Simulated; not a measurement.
# Bi4Pb2CdS9, r2SCAN: a self-consistent calculation at fixed positions

Program: an electronic-structure code (development build), plane waves with its own PAW datasets. The cell is strained, with displaced atoms. It was generated, and needn't be a real material.

## Input

Lengths are in Å, energies in eV and positions fractional. Keys for the starting density, mixing and convergence are left out.

```yaml
crystal:
  lattice:
    - [0.013967, 3.999843, -0.070964]
    - [6.473898, -1.977016, 0.172524]
    - [2.247762, 0.273132, -15.263364]
  atoms:
    - { symbol: Bi, position: [0.730837, 0.492547, 0.866759] }
    - { symbol: Bi, position: [0.276023, 0.504443, 0.128438] }
    - { symbol: Bi, position: [0.316776, 0.696914, 0.565712] }
    - { symbol: Bi, position: [0.697476, 0.290935, 0.432761] }
    - { symbol: Pb, position: [0.052671, 0.093957, 0.682814] }
    - { symbol: Pb, position: [0.968179, 0.91076, 0.318801] }
    - { symbol: Cd, position: [0.989429, 0.016458, 0.003402] }
    - { symbol: S, position: [0.642753, 0.276906, 0.036322] }
    - { symbol: S, position: [0.38974, 0.708359, 0.963581] }
    - { symbol: S, position: [0.080817, 0.2126, 0.84417] }
    - { symbol: S, position: [0.869794, 0.788484, 0.158768] }
    - { symbol: S, position: [0.008643, 0.011311, 0.501772] }
    - { symbol: S, position: [0.714374, 0.424403, 0.613922] }
    - { symbol: S, position: [0.299267, 0.586652, 0.383949] }
    - { symbol: S, position: [0.410301, 0.817707, 0.715733] }
    - { symbol: S, position: [0.586603, 0.176281, 0.275202] }
kpoints:
  mp_grid: { grid: [5, 3, 2], shift: [0.0, 0.0, 0.0] }
magnetization:
  spin_polarized: false
scf:
  occupations: { method: fermi_dirac }
  lower_state_search: "off"
hamiltonian:
  pseudopotentials: { kind: paw }
  xc: r2scan
basis:
  ecutwfc: 500
```

## Result

- Free energy: -89913.6305 eV per cell, -5619.6019 eV per atom (its zero depends on the PAW datasets)
- Energy extrapolated to zero smearing: -89913.6296 eV per cell
- Valence electrons: 162
- k-points at the start of the run: 16
- Spin: not polarised

Electrons near each atom are the smooth valence density's integral over a sphere (radii in Å: Bi 1.40, Pb 1.40, Cd 1.40, S 1.32). The spheres may overlap, only waves up to 11 Å⁻¹ are summed, and the values aren't ionic charges.

| Atom | Electrons |
|---|---|
| Bi 1 | 12.57 |
| Bi 2 | 12.57 |
| Bi 3 | 12.72 |
| Bi 4 | 12.68 |
| Pb 5 | 11.98 |
| Pb 6 | 12.00 |
| Cd 7 | 18.60 |
| S 8 | 5.29 |
| S 9 | 5.26 |
| S 10 | 5.33 |
| S 11 | 5.30 |
| S 12 | 5.36 |
| S 13 | 5.31 |
| S 14 | 5.29 |
| S 15 | 5.37 |
| S 16 | 5.34 |

Long-wave Fourier components of the smooth valence density, as its integral over the cell times exp(-iG·r), in electrons:

| h k l | d, Å | Re | Im |
|---|---|---|---|
| 0 0 1 | 15.300 | 2.60 | -0.32 |
| 0 0 2 | 7.650 | 20.2 | -1.07 |
| 0 1 0 | 6.432 | 6.07 | -2.72 |
| 0 1 1 | 6.212 | 2.23 | -3.45 |
| 0 1 -1 | 5.682 | -3.14 | -0.59 |
| 0 1 2 | 5.256 | 10.5 | -2.11 |
| 0 0 3 | 5.100 | 16.3 | -1.39 |
| 0 1 -2 | 4.646 | -10.6 | -1.69 |
| 0 1 3 | 4.263 | 24.8 | -2.03 |
| 0 0 4 | 3.825 | -6.86 | -1.98 |
| 1 0 0 | 3.820 | 19.2 | 1.48 |
| 1 -1 0 | 3.815 | 16.8 | 4.56 |
| 0 1 -3 | 3.774 | 52.6 | 0.17 |
| 1 0 1 | 3.769 | 11.4 | 2.38 |

This state isn't known to be the ground state.
